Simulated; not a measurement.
# Ga2Ni6, a composed functional: a self-consistent calculation at fixed positions

Program: an electronic-structure code (development build), plane waves with its own PAW datasets. The cell is a known structure type with other elements put in, at an estimated volume. It was generated, and needn't be a real material.

## Input

Lengths are in Å, energies in eV and positions fractional. Keys for the starting density, mixing and convergence are left out.

```yaml
crystal:
  lattice:
    - [4.54974031, 0.0, 0.0]
    - [0.0, 4.54974031, 0.0]
    - [0.0, 0.0, 4.54974031]
  atoms:
    - { symbol: Ga, position: [0.0, 0.0, 0.0] }
    - { symbol: Ga, position: [0.5, 0.5, 0.5] }
    - { symbol: Ni, position: [0.25, 0.0, 0.5] }
    - { symbol: Ni, position: [0.5, 0.75, 0.0] }
    - { symbol: Ni, position: [0.75, 0.0, 0.5] }
    - { symbol: Ni, position: [0.5, 0.25, 0.0] }
    - { symbol: Ni, position: [0.0, 0.5, 0.75] }
    - { symbol: Ni, position: [0.0, 0.5, 0.25] }
kpoints:
  mp_grid: { grid: [4, 4, 4], shift: [0.5, 0.5, 0.5] }
magnetization:
  spin_polarized: false
scf:
  occupations: { method: fermi_dirac, width: 0.1132 }
  lower_state_search: "off"
hamiltonian:
  pseudopotentials: { kind: paw }
  xc:
    exchange: { pbe: { weight: 1.0, kappa: 1.283, mu: 0.1069 } }
    correlation: pbe
basis:
  ecutwfc: 420
```

## Result

- Free energy: -42224.0500 eV per cell, -5278.0063 eV per atom (its zero depends on the PAW datasets)
- Energy extrapolated to zero smearing: -42223.8323 eV per cell
- Valence electrons: 134
- k-points at the start of the run: 4
- Spin: not polarised

Electrons near each atom are the smooth valence density's integral over a sphere (radii in Å: Ga 1.40, Ni 1.38). The spheres may overlap, only waves up to 11 Å⁻¹ are summed, and the values aren't ionic charges.

| Atom | Electrons |
|---|---|
| Ga 1 | 12.53 |
| Ga 2 | 12.53 |
| Ni 3 | 17.89 |
| Ni 4 | 17.89 |
| Ni 5 | 17.89 |
| Ni 6 | 17.89 |
| Ni 7 | 17.89 |
| Ni 8 | 17.89 |

Long-wave Fourier components of the smooth valence density, as the integral over the cell of the density times exp(-iG·r), in electrons:

| h k l | d, Å | Re | Im |
|---|---|---|---|
| 0 1 1 | 3.217 | -9.29 | 0.00 |
| 0 1 -1 | 3.217 | -9.29 | 0.00 |
| 1 0 1 | 3.217 | -9.29 | 0.00 |
| 1 0 -1 | 3.217 | -9.29 | 0.00 |
| 1 1 0 | 3.217 | -9.29 | 0.00 |
| 1 -1 0 | 3.217 | -9.29 | 0.00 |
| 0 0 2 | 2.275 | 38.3 | 0.00 |
| 0 2 0 | 2.275 | 38.3 | 0.00 |
| 2 0 0 | 2.275 | 38.3 | 0.00 |
| 0 1 2 | 2.035 | 42.4 | 0.00 |
| 0 1 -2 | 2.035 | 42.4 | 0.00 |
| 0 2 1 | 2.035 | -42.4 | 0.00 |
| 0 2 -1 | 2.035 | -42.4 | 0.00 |
| 1 0 2 | 2.035 | -42.4 | 0.00 |

This state isn't known to be the ground state. Spin polarisation was switched off, and a magnetic state may lie much lower.
